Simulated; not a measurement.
# Cr2S2, r2SCAN: a self-consistent calculation at fixed positions

Program: an electronic-structure code (development build), plane waves with its own PAW datasets. The cell is a known structure type with other elements put in, at an estimated volume. It was generated, and needn't be a real material.

## Input

Lengths are in Å, energies in eV and positions fractional. Keys for the starting density, mixing and convergence are left out.

```yaml
crystal:
  lattice:
    - [2.64104867, 2.64104867, 0.0]
    - [-2.64104867, 2.64104867, 0.0]
    - [0.0, 0.0, 5.28209734]
  atoms:
    - { symbol: Cr, position: [0.0, 0.0, 0.0], spin: 4.0 }
    - { symbol: Cr, position: [0.5, 0.5, 0.5], spin: -4.0 }
    - { symbol: S, position: [0.0, 0.0, 0.5] }
    - { symbol: S, position: [0.5, 0.5, 0.0] }
kpoints:
  mp_grid: { grid: [5, 5, 4], shift: [0.5, 0.5, 0.0] }
magnetization:
  spin_polarized: true
scf:
  occupations: { method: fermi_dirac, width: 0.028 }
hamiltonian:
  pseudopotentials: { kind: paw }
  xc: r2scan
basis:
  ecutwfc: 500
```

## Result

- Free energy: -8580.2672 eV per cell, -2145.0668 eV per atom (its zero depends on the PAW datasets)
- Energy extrapolated to zero smearing: -8580.2617 eV per cell
- Valence electrons: 40
- k-points at the start of the run: 18
- Spin: collinear
- Total spin moment of the cell: about 0.0 μB

Electrons near each atom are the smooth valence density's integral over a sphere (radii in Å: Cr 1.40, S 1.32). The spheres may overlap, only waves up to 11 Å⁻¹ are summed, and the values aren't ionic charges. The spin moments are the program's own, from other spheres that don't overlap.

| Atom | Electrons | Spin moment, μB |
|---|---|---|
| Cr 1 | 12.88 | 3.64 |
| Cr 2 | 12.88 | -3.64 |
| S 3 | 5.39 | 0.02 |
| S 4 | 5.39 | -0.02 |

Long-wave Fourier components of the smooth valence density, as the integral over the cell of the density times exp(-iG·r), in electrons:

| h k l | d, Å | Re | Im |
|---|---|---|---|
| 0 1 1 | 3.050 | 13.5 | 0.00 |
| 0 1 -1 | 3.050 | 13.5 | 0.00 |
| 1 0 1 | 3.050 | 13.5 | 0.00 |
| 1 0 -1 | 3.050 | 13.5 | 0.00 |
| 0 0 2 | 2.641 | 21.3 | 0.00 |
| 1 1 0 | 2.641 | 21.2 | 0.00 |
| 1 -1 0 | 2.641 | 21.2 | 0.00 |
| 0 2 0 | 1.867 | 13.5 | 0.00 |
| 1 1 2 | 1.867 | 13.5 | 0.00 |
| 1 1 -2 | 1.867 | 13.5 | 0.00 |
| 1 -1 2 | 1.867 | 13.5 | 0.00 |
| 1 -1 -2 | 1.867 | 13.5 | 0.00 |
| 2 0 0 | 1.867 | 13.5 | 0.00 |
| 0 1 3 | 1.593 | 10.0 | 0.00 |

This state isn't known to be the ground state.
